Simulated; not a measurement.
# Fe2B2O6Te, PBE: a self-consistent calculation at fixed positions

Program: an electronic-structure code (development build), plane waves with its own PAW datasets. The cell is a crystal's, with a point defect. It was generated, and needn't be a real material.

## Input

Lengths are in Å, energies in eV and positions fractional. Keys for the starting density, mixing and convergence are left out.

```yaml
crystal:
  lattice:
    - [5.126814, -0.001798, 0.014306]
    - [-2.564965, 4.455649, -0.008539]
    - [0.015973, -2.9715, 5.369822]
  atoms:
    - { symbol: Fe, position: [0.962057, 0.973164, 0.969859] }
    - { symbol: Fe, position: [0.469003, 0.984369, 0.491858] }
    - { symbol: B, position: [0.232775, 0.506061, 0.774318] }
    - { symbol: B, position: [0.764681, 0.541935, 0.282697] }
    - { symbol: O, position: [0.563734, 0.507083, 0.781209] }
    - { symbol: O, position: [0.270153, 0.826564, 0.75981] }
    - { symbol: O, position: [0.914896, 0.19093, 0.747068] }
    - { symbol: O, position: [0.439415, 0.503947, 0.260379] }
    - { symbol: O, position: [0.733223, 0.210587, 0.244883] }
    - { symbol: O, position: [0.05369, 0.824278, 0.276025] }
    - { symbol: Te, position: [0.108291, 0.431797, 0.437399] }
kpoints:
  mp_grid: { grid: [4, 5, 4], shift: [0.5, 0.5, 0.5] }
magnetization:
  spin_polarized: false
scf:
  occupations: { method: fermi_dirac, width: 0.0171 }
  lower_state_search: "off"
hamiltonian:
  pseudopotentials: { kind: paw }
  xc: pbe
basis:
  ecutwfc: 420
```

## Result

- Free energy: -19644.4505 eV per cell, -1785.8591 eV per atom (its zero depends on the PAW datasets)
- Energy extrapolated to zero smearing: -19644.4449 eV per cell
- Valence electrons: 90
- k-points at the start of the run: 40
- Spin: not polarised

Electrons near each atom are the smooth valence density's integral over a sphere (radii in Å: Fe 1.40, B 1.15, O 0.95, Te 1.40). The spheres may overlap, only waves up to 11 Å⁻¹ are summed, and the values aren't ionic charges.

| Atom | Electrons |
|---|---|
| Fe 1 | 15.38 |
| Fe 2 | 15.66 |
| B 3 | 3.55 |
| B 4 | 3.74 |
| O 5 | 5.57 |
| O 6 | 5.77 |
| O 7 | 5.63 |
| O 8 | 5.75 |
| O 9 | 5.91 |
| O 10 | 5.68 |
| Te 11 | 15.48 |

Long-wave Fourier components of the smooth valence density, as its integral over the cell times exp(-iG·r), in electrons:

| h k l | d, Å | Re | Im |
|---|---|---|---|
| 0 0 1 | 5.369 | -12.1 | -2.87 |
| 0 1 -1 | 4.294 | 10.7 | -1.77 |
| 1 0 0 | 4.287 | 7.97 | -5.93 |
| 1 -1 0 | 4.279 | -5.58 | 9.44 |
| 1 -1 1 | 3.900 | 26.5 | -3.16 |
| 0 1 0 | 3.897 | 9.63 | -0.98 |
| 1 0 -1 | 3.882 | 13.6 | 12.8 |
| 1 0 1 | 2.990 | 15.1 | 10.1 |
| 0 1 -2 | 2.988 | 20.3 | 3.23 |
| 1 -1 -1 | 2.977 | 28.8 | -8.26 |
| 0 0 2 | 2.684 | 0.78 | 15.1 |
| 1 -1 2 | 2.615 | -5.67 | 7.20 |
| 0 1 1 | 2.610 | 4.42 | 8.05 |
| 1 0 -2 | 2.602 | 0.95 | -10.5 |

This state isn't known to be the ground state.
